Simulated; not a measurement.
# Mo6P2, a composed functional: a self-consistent calculation at fixed positions

Program: an electronic-structure code (development build), plane waves with its own PAW datasets. The cell is a known structure type with other elements put in, at an estimated volume. It was generated, and needn't be a real material.

## Input

Lengths are in Å, energies in eV and positions fractional. Keys for the starting density, mixing and convergence are left out.

```yaml
crystal:
  lattice:
    - [4.893955, 0.0, 0.0]
    - [0.0, 4.893955, 0.0]
    - [0.0, 0.0, 4.893955]
  atoms:
    - { symbol: Mo, position: [0.25, 0.0, 0.5] }
    - { symbol: Mo, position: [0.5, 0.75, 0.0] }
    - { symbol: Mo, position: [0.75, 0.0, 0.5] }
    - { symbol: Mo, position: [0.5, 0.25, 0.0] }
    - { symbol: Mo, position: [0.0, 0.5, 0.75] }
    - { symbol: Mo, position: [0.0, 0.5, 0.25] }
    - { symbol: P, position: [0.0, 0.0, 0.0] }
    - { symbol: P, position: [0.5, 0.5, 0.5] }
kpoints:
  mp_grid: { grid: [4, 4, 4], shift: [0.0, 0.0, 0.0] }
magnetization:
  spin_polarized: false
scf:
  occupations: { method: fermi_dirac }
hamiltonian:
  pseudopotentials: { kind: paw }
  xc:
    exchange: { pbe: { weight: 1.0, kappa: 1.043, mu: 0.2721 } }
    correlation: { pbe: { weight: 1.0, beta: 0.0682 } }
basis:
  ecutwfc: 420
```

## Result

- Free energy: -31501.4102 eV per cell, -3937.6763 eV per atom (its zero depends on the PAW datasets)
- Energy extrapolated to zero smearing: -31501.3258 eV per cell
- Valence electrons: 94
- k-points at the start of the run: 10
- Spin: not polarised

Electrons near each atom are the smooth valence density's integral over a sphere (radii in Å: Mo 1.40, P 1.39). The spheres may overlap, only waves up to 11 Å⁻¹ are summed, and the values aren't ionic charges.

| Atom | Electrons |
|---|---|
| Mo 1 | 13.00 |
| Mo 2 | 13.00 |
| Mo 3 | 13.00 |
| Mo 4 | 13.00 |
| Mo 5 | 13.00 |
| Mo 6 | 13.00 |
| P 7 | 4.86 |
| P 8 | 4.86 |

Long-wave Fourier components of the smooth valence density, as its integral over the cell times exp(-iG·r), in electrons:

| h k l | d, Å | Re | Im |
|---|---|---|---|
| 0 1 1 | 3.461 | -13.2 | 0.00 |
| 0 1 -1 | 3.461 | -13.2 | 0.00 |
| 1 0 1 | 3.461 | -13.2 | 0.00 |
| 1 0 -1 | 3.461 | -13.2 | 0.00 |
| 1 1 0 | 3.461 | -13.2 | 0.00 |
| 1 -1 0 | 3.461 | -13.2 | 0.00 |
| 0 0 2 | 2.447 | 14.3 | 0.00 |
| 0 2 0 | 2.447 | 14.3 | 0.00 |
| 2 0 0 | 2.447 | 14.3 | 0.00 |
| 0 1 2 | 2.189 | 20.3 | 0.00 |
| 0 1 -2 | 2.189 | 20.3 | 0.00 |
| 0 2 1 | 2.189 | -20.3 | 0.00 |
| 0 2 -1 | 2.189 | -20.3 | 0.00 |
| 1 0 2 | 2.189 | -20.3 | 0.00 |

This state isn't known to be the ground state.
